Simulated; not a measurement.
# F8Cd2Zr2, a composed functional: a self-consistent calculation at fixed positions

Program: an electronic-structure code (development build), plane waves with its own PAW datasets. The cell is a known structure type with other elements put in, at an estimated volume. It was generated, and needn't be a real material.

## Input

Lengths are in Å, energies in eV and positions fractional. Keys for the starting density, mixing and convergence are left out.

```yaml
crystal:
  lattice:
    - [0.0, 5.387575, 0.0]
    - [5.387575, 0.0, 0.0]
    - [2.693787, 2.693787, -5.763855]
  atoms:
    - { symbol: F, position: [0.227, 0.322, 0.836] }
    - { symbol: F, position: [0.072, 0.187, 0.336] }
    - { symbol: F, position: [0.937, 0.842, 0.836] }
    - { symbol: F, position: [0.592, 0.477, 0.336] }
    - { symbol: F, position: [0.523, 0.928, 0.664] }
    - { symbol: F, position: [0.678, 0.063, 0.164] }
    - { symbol: F, position: [0.813, 0.408, 0.664] }
    - { symbol: F, position: [0.158, 0.773, 0.164] }
    - { symbol: Cd, position: [0.0, 0.0, 0.0] }
    - { symbol: Cd, position: [0.75, 0.25, 0.5] }
    - { symbol: Zr, position: [0.5, 0.5, 0.0] }
    - { symbol: Zr, position: [0.25, 0.75, 0.5] }
kpoints:
  mp_grid: { grid: [4, 4, 3], shift: [0.5, 0.5, 0.5] }
magnetization:
  spin_polarized: false
scf:
  occupations: { method: fermi_dirac, width: 0.1069 }
  lower_state_search: "off"
hamiltonian:
  pseudopotentials: { kind: paw }
  xc: { exchange: r2scan, correlation: pbe }
total_charge: -2
basis:
  ecutwfc: 500
```

## Result

- Free energy: -31373.8248 eV per cell, -2614.4854 eV per atom (its zero depends on the PAW datasets)
- Energy extrapolated to zero smearing: -31373.6944 eV per cell
- Valence electrons: 122
- k-points at the start of the run: 24
- Spin: not polarised

Electrons near each atom are the smooth valence density's integral over a sphere (radii in Å: F 0.96, Cd 1.40, Zr 1.40). The spheres may overlap, only waves up to 11 Å⁻¹ are summed, and the values aren't ionic charges.

| Atom | Electrons |
|---|---|
| F 1 | 6.92 |
| F 2 | 6.92 |
| F 3 | 6.92 |
| F 4 | 6.92 |
| F 5 | 6.92 |
| F 6 | 6.92 |
| F 7 | 6.92 |
| F 8 | 6.92 |
| Cd 9 | 20.94 |
| Cd 10 | 20.94 |
| Zr 11 | 10.03 |
| Zr 12 | 10.03 |

Long-wave Fourier components of the smooth valence density, as its integral over the cell times exp(-iG·r), in electrons:

| h k l | d, Å | Re | Im |
|---|---|---|---|
| 0 1 0 | 4.881 | 12.1 | -12.1 |
| 0 1 1 | 4.881 | 12.1 | 12.1 |
| 1 0 0 | 4.881 | 12.1 | 12.1 |
| 1 0 1 | 4.881 | 12.1 | -12.1 |
| 1 1 0 | 3.178 | 41.4 | 0.00 |
| 1 -1 1 | 3.178 | 41.5 | 0.00 |
| 1 1 2 | 3.178 | 41.5 | 0.00 |
| 1 -1 -1 | 3.178 | 41.5 | 0.00 |
| 0 1 2 | 3.128 | 13.8 | -13.8 |
| 0 1 -1 | 3.128 | 13.8 | 13.8 |
| 1 0 2 | 3.128 | 13.8 | 13.8 |
| 1 0 -1 | 3.128 | 13.8 | -13.8 |
| 0 0 2 | 2.882 | 18.1 | 0.00 |
| 0 2 1 | 2.694 | 9.83 | 0.00 |

This state isn't known to be the ground state.
